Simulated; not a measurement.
# FeSnAg2S4, r2SCAN: a self-consistent calculation at fixed positions

Program: an electronic-structure code (development build), plane waves with its own PAW datasets. The cell matches entry 1008963 of the Crystallography Open Database, at 1.003 times its volume per atom.

## Input

Lengths are in Å, energies in eV and positions fractional. Keys for the starting density, mixing and convergence are left out.

```yaml
crystal:
  lattice:
    - [-2.87325743, 2.87325743, 5.48621976]
    - [2.87325743, -2.87325743, 5.48621976]
    - [2.87325743, 2.87325743, -5.48621976]
  atoms:
    - { symbol: Fe, position: [0.0, 0.0, 0.0] }
    - { symbol: Sn, position: [0.5, 0.5, 0.0] }
    - { symbol: Ag, position: [0.25, 0.75, 0.5] }
    - { symbol: Ag, position: [0.75, 0.25, 0.5] }
    - { symbol: S, position: [0.377, 0.377, 0.49] }
    - { symbol: S, position: [0.623, 0.113, 0.0] }
    - { symbol: S, position: [0.887, 0.887, 0.51] }
    - { symbol: S, position: [0.113, 0.623, 0.0] }
kpoints:
  mp_grid: { grid: [4, 4, 5], shift: [0.0, 0.0, 0.0] }
magnetization:
  spin_polarized: true
scf:
  occupations: { method: fermi_dirac }
hamiltonian:
  pseudopotentials: { kind: paw }
  xc: r2scan
basis:
  ecutwfc: 500
```

## Result

- Free energy: -29357.9589 eV per cell, -3669.7449 eV per atom (its zero depends on the PAW datasets)
- Energy extrapolated to zero smearing: -29357.9500 eV per cell
- Valence electrons: 92
- k-points at the start of the run: 27
- Spin: collinear
- Total spin moment of the cell: about 4.0 μB

Electrons near each atom are the smooth valence density's integral over a sphere (radii in Å: Fe 1.40, Sn 1.40, Ag 1.40, S 1.32). The spheres may overlap, only waves up to 11 Å⁻¹ are summed, and the values aren't ionic charges. The spin moments are the program's own, from other spheres that don't overlap.

| Atom | Electrons | Spin moment, μB |
|---|---|---|
| Fe 1 | 15.07 | 3.44 |
| Sn 2 | 12.15 | -0.01 |
| Ag 3 | 18.28 | 0.04 |
| Ag 4 | 18.28 | 0.04 |
| S 5 | 5.43 | 0.05 |
| S 6 | 5.43 | 0.05 |
| S 7 | 5.43 | 0.05 |
| S 8 | 5.43 | 0.05 |

Long-wave Fourier components of the smooth valence density, as its integral over the cell times exp(-iG·r), in electrons:

| h k l | d, Å | Re | Im |
|---|---|---|---|
| 1 1 -1 | 5.486 | -9.30 | 0.00 |
| 0 1 0 | 5.091 | 3.18 | 0.00 |
| 0 1 -1 | 5.091 | 3.18 | 0.00 |
| 1 0 0 | 5.091 | 3.18 | 0.00 |
| 1 0 -1 | 5.091 | 3.18 | 0.00 |
| 0 0 1 | 4.063 | -7.20 | 0.00 |
| 1 -1 0 | 4.063 | -7.20 | 0.00 |
| 0 2 -1 | 3.265 | 47.2 | -12.0 |
| 1 1 0 | 3.265 | 47.2 | 12.0 |
| 1 1 -2 | 3.265 | 47.2 | 12.0 |
| 2 0 -1 | 3.265 | 47.2 | -12.0 |
| 1 2 -2 | 3.086 | 2.95 | 0.00 |
| 1 2 -1 | 3.086 | 2.95 | 0.00 |
| 2 1 -2 | 3.086 | 2.95 | 0.00 |

This state isn't known to be the ground state.
